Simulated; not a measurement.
# Rh3Np, PBE: a self-consistent calculation at fixed positions

Program: an electronic-structure code (development build), plane waves with its own PAW datasets. The cell matches entry 1523565 of the Crystallography Open Database, at 1.006 times its volume per atom.

## Input

Lengths are in Å, energies in eV and positions fractional. Keys for the starting density, mixing and convergence are left out.

```yaml
crystal:
  lattice:
    - [4.04218285, 0.0, 0.0]
    - [0.0, 4.04218285, 0.0]
    - [0.0, 0.0, 4.04218285]
  atoms:
    - { symbol: Rh, position: [0.0, 0.5, 0.5] }
    - { symbol: Rh, position: [0.5, 0.0, 0.5] }
    - { symbol: Rh, position: [0.5, 0.5, 0.0] }
    - { symbol: Np, position: [0.0, 0.0, 0.0] }
kpoints:
  mp_grid: { grid: [5, 5, 5], shift: [0.5, 0.5, 0.5] }
magnetization:
  spin_polarized: true
scf:
  occupations: { method: cold, width: 0.0943 }
hamiltonian:
  pseudopotentials: { kind: paw }
  xc: pbe
basis:
  ecutwfc: 420
```

## Result

- Free energy: -33774.9906 eV per cell, -8443.7477 eV per atom (its zero depends on the PAW datasets)
- Energy extrapolated to zero smearing: -33774.9876 eV per cell
- Valence electrons: 66
- k-points at the start of the run: 10
- Spin: collinear
- Total spin moment of the cell: about 1.8 μB

Electrons near each atom are the smooth valence density's integral over a sphere (radii in Å: Rh 1.40, Np 1.40). The spheres may overlap, only waves up to 11 Å⁻¹ are summed, and the values aren't ionic charges. The spin moments are the program's own, from other spheres that don't overlap.

| Atom | Electrons | Spin moment, μB |
|---|---|---|
| Rh 1 | 16.34 | -0.31 |
| Rh 2 | 16.34 | -0.31 |
| Rh 3 | 16.34 | -0.31 |
| Np 4 | 12.30 | 2.47 |

Long-wave Fourier components of the smooth valence density, as the integral over the cell of the density times exp(-iG·r), in electrons:

| h k l | d, Å | Re | Im |
|---|---|---|---|
| 0 0 1 | 4.042 | -3.85 | 0.00 |
| 0 1 0 | 4.042 | -3.85 | 0.00 |
| 1 0 0 | 4.042 | -3.85 | 0.00 |
| 0 1 1 | 2.858 | -4.26 | 0.00 |
| 0 1 -1 | 2.858 | -4.26 | 0.00 |
| 1 0 1 | 2.858 | -4.26 | 0.00 |
| 1 0 -1 | 2.858 | -4.26 | 0.00 |
| 1 1 0 | 2.858 | -4.26 | 0.00 |
| 1 -1 0 | 2.858 | -4.26 | 0.00 |
| 1 1 1 | 2.334 | 28.8 | 0.00 |
| 1 1 -1 | 2.334 | 28.8 | 0.00 |
| 1 -1 1 | 2.334 | 28.8 | 0.00 |
| 1 -1 -1 | 2.334 | 28.8 | 0.00 |
| 0 0 2 | 2.021 | 23.1 | 0.00 |

This state isn't known to be the ground state. An open f shell has many self-consistent states, and a run often ends in a higher one.
